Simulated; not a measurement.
# KI2, r2SCAN with spin-orbit coupling: a self-consistent calculation at fixed positions

Program: an electronic-structure code (development build), plane waves with its own PAW datasets. The cell is a known structure type with other elements put in, at an estimated volume. It was generated, and needn't be a real material.

## Input

Lengths are in Å, energies in eV and positions fractional. Keys for the starting density, mixing and convergence are left out.

```yaml
crystal:
  lattice:
    - [2.310607, 4.002084, 0.0]
    - [-2.310607, 4.002084, 0.0]
    - [0.0, 0.0, 7.179385]
  atoms:
    - { symbol: K, position: [0.0, 0.0, 0.0] }
    - { symbol: I, position: [0.33333, 0.33334, 0.25] }
    - { symbol: I, position: [0.66667, 0.66666, 0.75] }
kpoints:
  mp_grid: { grid: [5, 5, 3], shift: [0.0, 0.0, 0.0] }
magnetization:
  noncollinear: true
  spin_orbit: true
scf:
  occupations: { method: fermi_dirac }
hamiltonian:
  pseudopotentials: { kind: paw_fr }
  xc: r2scan
basis:
  ecutwfc: 500
```

## Result

- Free energy: -16576.2416 eV per cell, -5525.4139 eV per atom (its zero depends on the PAW datasets)
- Energy extrapolated to zero smearing: -16576.1686 eV per cell
- Valence electrons: 43
- k-points at the start of the run: 12
- Spin: spinor wavefunctions, with every site's spin moment under 0.01 μB

Electrons near each atom are the smooth valence density's integral over a sphere (radii in Å: K 1.40, I 1.40). The spheres may overlap, only waves up to 11 Å⁻¹ are summed, and the values aren't ionic charges.

| Atom | Electrons |
|---|---|
| K 1 | 7.91 |
| I 2 | 15.06 |
| I 3 | 15.06 |

Long-wave Fourier components of the smooth valence density, as its integral over the cell times exp(-iG·r), in electrons:

| h k l | d, Å | Re | Im |
|---|---|---|---|
| 0 0 1 | 7.179 | 7.81 | 0.00 |
| 1 1 0 | 4.002 | -6.20 | 0.00 |
| 0 1 0 | 4.002 | -6.20 | 0.00 |
| 1 0 0 | 4.002 | -6.20 | 0.00 |
| 0 0 2 | 3.590 | -17.4 | 0.00 |
| 0 1 1 | 3.496 | -14.0 | 0.00 |
| 0 1 -1 | 3.496 | 25.4 | 0.00 |
| 1 0 1 | 3.496 | -14.0 | 0.00 |
| 1 0 -1 | 3.496 | 25.4 | 0.00 |
| 1 1 1 | 3.496 | 25.4 | 0.00 |
| 1 1 -1 | 3.496 | -14.0 | 0.00 |
| 0 1 2 | 2.672 | 13.5 | 0.00 |
| 0 1 -2 | 2.672 | 13.7 | 0.00 |
| 1 0 2 | 2.672 | 13.5 | 0.00 |

This state isn't known to be the ground state.
